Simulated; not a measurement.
# GdPb3Ba2I2F2, PBE: a self-consistent calculation at fixed positions

Program: an electronic-structure code (development build), plane waves with its own PAW datasets. The cell is a stack of two films. It was generated, and needn't be a real material.

## Input

Lengths are in Å, energies in eV and positions fractional. Keys for the starting density, mixing and convergence are left out.

```yaml
crystal:
  lattice:
    - [4.708535, -0.084175, -0.023054]
    - [-0.084175, 4.604486, -0.039112]
    - [-0.06509, -0.110428, 13.318263]
  atoms:
    - { symbol: Gd, position: [0.679641, 0.483378, 0.286391] }
    - { symbol: Pb, position: [0.21452, 0.471633, 0.081956] }
    - { symbol: Pb, position: [0.216878, 0.927357, 0.276957] }
    - { symbol: Pb, position: [0.715967, 0.931933, 0.106919] }
    - { symbol: Ba, position: [0.513607, 0.970772, 0.606622] }
    - { symbol: Ba, position: [0.051233, 0.469293, 0.793769] }
    - { symbol: I, position: [0.513507, 0.958083, 0.897731] }
    - { symbol: I, position: [0.037751, 0.479061, 0.514522] }
    - { symbol: F, position: [0.580383, 0.475222, 0.712449] }
    - { symbol: F, position: [0.035216, 0.93114, 0.72112] }
kpoints:
  mp_grid: { grid: [4, 4, 2], shift: [0.0, 0.0, 0.0] }
magnetization:
  spin_polarized: false
scf:
  occupations: { method: fermi_dirac }
  lower_state_search: "off"
hamiltonian:
  pseudopotentials: { kind: paw }
  xc: pbe
basis:
  ecutwfc: 420
```

## Result

- Free energy: -73596.2954 eV per cell, -7359.6295 eV per atom (its zero depends on the PAW datasets)
- Energy extrapolated to zero smearing: -73595.8278 eV per cell
- Valence electrons: 128
- k-points at the start of the run: 20
- Spin: not polarised

Electrons near each atom are the smooth valence density's integral over a sphere (radii in Å: Gd 1.40, Pb 1.40, Ba 1.40, I 1.40, F 0.96). The spheres may overlap, only waves up to 11 Å⁻¹ are summed, and the values aren't ionic charges.

| Atom | Electrons |
|---|---|
| Gd 1 | 15.87 |
| Pb 2 | 12.01 |
| Pb 3 | 12.13 |
| Pb 4 | 12.10 |
| Ba 5 | 7.35 |
| Ba 6 | 7.43 |
| I 7 | 15.19 |
| I 8 | 15.17 |
| F 9 | 6.71 |
| F 10 | 6.72 |

Long-wave Fourier components of the smooth valence density, as its integral over the cell times exp(-iG·r), in electrons:

| h k l | d, Å | Re | Im |
|---|---|---|---|
| 0 0 1 | 13.316 | 5.28 | -5.61 |
| 0 0 2 | 6.658 | -14.7 | -8.28 |
| 1 0 0 | 4.706 | -3.60 | 0.52 |
| 0 1 0 | 4.602 | -5.98 | 9.03 |
| 1 0 -1 | 4.451 | -18.7 | 1.15 |
| 0 0 3 | 4.439 | -2.15 | 7.04 |
| 1 0 1 | 4.423 | -13.0 | 0.27 |
| 0 1 -1 | 4.372 | 15.8 | -2.91 |
| 0 1 1 | 4.327 | 19.0 | 11.5 |
| 1 0 -2 | 3.862 | 6.15 | 1.12 |
| 1 0 2 | 3.825 | 5.76 | -14.5 |
| 0 1 -2 | 3.816 | -2.62 | -7.94 |
| 0 1 2 | 3.756 | -2.57 | 0.15 |
| 1 -1 0 | 3.352 | -16.0 | 1.38 |

This state isn't known to be the ground state.
